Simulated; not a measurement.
# FeS4Ag2Sn, PBE: a self-consistent calculation at fixed positions

Program: an electronic-structure code (development build), plane waves with its own PAW datasets. The cell is a crystal's, with a point defect. It was generated, and needn't be a real material.

## Input

Lengths are in Å, energies in eV and positions fractional. Keys for the starting density, mixing and convergence are left out.

```yaml
crystal:
  lattice:
    - [0.080824, 5.814034, -0.056436]
    - [5.750016, 0.080824, -0.177812]
    - [3.085178, 3.001309, -5.382411]
  atoms:
    - { symbol: Fe, position: [0.989922, 0.989697, 0.012239] }
    - { symbol: S, position: [0.498247, 0.495018, 0.998122] }
    - { symbol: Ag, position: [0.249695, 0.7525, 0.499817] }
    - { symbol: Ag, position: [0.747065, 0.268163, 0.500937] }
    - { symbol: S, position: [0.378763, 0.396738, 0.723957] }
    - { symbol: S, position: [0.634053, 0.113211, 0.262168] }
    - { symbol: Sn, position: [0.892308, 0.897917, 0.730928] }
    - { symbol: S, position: [0.125034, 0.620932, 0.268821] }
kpoints:
  mp_grid: { grid: [4, 4, 4], shift: [0.5, 0.5, 0.0] }
magnetization:
  spin_polarized: false
scf:
  occupations: { method: fermi_dirac }
  lower_state_search: "off"
hamiltonian:
  pseudopotentials: { kind: paw }
  xc: pbe
total_charge: 2
basis:
  ecutwfc: 420
```

## Result

- Free energy: -29306.5118 eV per cell, -3663.3140 eV per atom (its zero depends on the PAW datasets)
- Energy extrapolated to zero smearing: -29306.3857 eV per cell
- Valence electrons: 90
- k-points at the start of the run: 32
- Spin: not polarised

Electrons near each atom are the smooth valence density's integral over a sphere (radii in Å: Fe 1.40, S 1.32, Ag 1.40, Sn 1.40). The spheres may overlap, only waves up to 11 Å⁻¹ are summed, and the values aren't ionic charges.

| Atom | Electrons |
|---|---|
| Fe 1 | 15.22 |
| S 2 | 4.95 |
| Ag 3 | 18.31 |
| Ag 4 | 18.24 |
| S 5 | 5.20 |
| S 6 | 5.12 |
| Sn 7 | 12.37 |
| S 8 | 5.16 |

Long-wave Fourier components of the smooth valence density, as its integral over the cell times exp(-iG·r), in electrons:

| h k l | d, Å | Re | Im |
|---|---|---|---|
| 0 0 1 | 5.257 | -17.2 | 5.76 |
| 0 1 1 | 5.176 | 7.07 | 4.26 |
| 1 0 1 | 5.127 | 5.33 | 4.78 |
| 1 0 0 | 5.047 | 15.0 | 4.89 |
| 0 1 0 | 4.910 | 13.5 | 4.93 |
| 1 1 1 | 4.140 | -19.5 | 3.39 |
| 1 -1 0 | 4.030 | -6.76 | -0.96 |
| 1 1 2 | 3.349 | 41.2 | -19.4 |
| 1 -1 -1 | 3.247 | 40.2 | -14.3 |
| 1 1 0 | 3.164 | 42.7 | 16.6 |
| 1 -1 1 | 3.151 | 39.1 | 17.3 |
| 0 1 2 | 3.078 | 3.39 | -5.48 |
| 1 0 2 | 3.026 | 5.09 | -5.27 |
| 1 0 -1 | 2.977 | 11.7 | -3.02 |

This state isn't known to be the ground state.
